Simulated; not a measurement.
# CeICl3, r2SCAN: a self-consistent calculation at fixed positions

Program: an electronic-structure code (development build), plane waves with its own PAW datasets. The system is an isolated atom, molecule or cluster in a periodic box.

## Input

Lengths are in Å, energies in eV and positions fractional. Keys for the starting density, mixing and convergence are left out.

```yaml
crystal:
  lattice:
    - [13.185117, 0.0, 0.0]
    - [0.0, 13.922037, 0.0]
    - [0.0, 0.0, 13.380437]
  atoms:
    - { symbol: Ce, position: [0.495567883, 0.530468896, 0.511814528], spin: 1 }
    - { symbol: I, position: [0.614334962, 0.341244765, 0.621497639] }
    - { symbol: Cl, position: [0.639682973, 0.658755235, 0.423214559] }
    - { symbol: Cl, position: [0.360317027, 0.635342442, 0.644942677] }
    - { symbol: Cl, position: [0.371471743, 0.457049827, 0.355057323] }
kpoints:
  mp_grid: { grid: [1, 1, 1], shift: [0.0, 0.0, 0.0] }
magnetization:
  spin_polarized: true
scf:
  occupations: { method: gaussian, width: 0.0495 }
hamiltonian:
  pseudopotentials: { kind: paw }
  xc: r2scan
basis:
  ecutwfc: 500
```

## Result

- Free energy: -17374.5730 eV per cell, -3474.9146 eV per atom (its zero depends on the PAW datasets)
- Energy extrapolated to zero smearing: -17374.5730 eV per cell
- Valence electrons: 50
- k-points at the start of the run: 1
- Spin: collinear
- Total spin moment of the cell: about 0.0 μB

Electrons near each atom are the smooth valence density's integral over a sphere (radii in Å: Ce 1.40, I 1.40, Cl 1.28). The spheres may overlap, only waves up to 11 Å⁻¹ are summed, and the values aren't ionic charges. The spin moments are the program's own, from other spheres that don't overlap.

| Atom | Electrons | Spin moment, μB |
|---|---|---|
| Ce 1 | 9.00 | 0.72 |
| I 2 | 14.97 | -0.36 |
| Cl 3 | 6.10 | -0.09 |
| Cl 4 | 6.09 | -0.11 |
| Cl 5 | 6.11 | -0.09 |

Long-wave Fourier components of the smooth valence density, as its integral over the cell times exp(-iG·r), in electrons:

| h k l | d, Å | Re | Im |
|---|---|---|---|
| 0 1 0 | 13.922 | -34.6 | -2.61 |
| 0 0 1 | 13.380 | -37.3 | 8.96 |
| 1 0 0 | 13.185 | -36.8 | 5.52 |
| 0 1 1 | 9.647 | 32.5 | -2.63 |
| 0 1 -1 | 9.647 | 19.8 | 4.25 |
| 1 1 0 | 9.573 | 33.3 | 2.46 |
| 1 -1 0 | 9.573 | 19.0 | -2.78 |
| 1 0 1 | 9.392 | 23.4 | -12.6 |
| 1 0 -1 | 9.392 | 32.6 | 1.04 |
| 1 1 1 | 7.786 | -25.7 | 14.9 |
| 1 1 -1 | 7.786 | -23.0 | -14.3 |
| 1 -1 1 | 7.786 | -7.80 | -6.64 |
| 1 -1 -1 | 7.786 | -24.6 | 11.5 |
| 0 2 0 | 6.961 | 4.34 | 1.67 |

A later search on this cell and these settings reached a state 3.5 meV per atom lower, so the state above isn't the ground state.
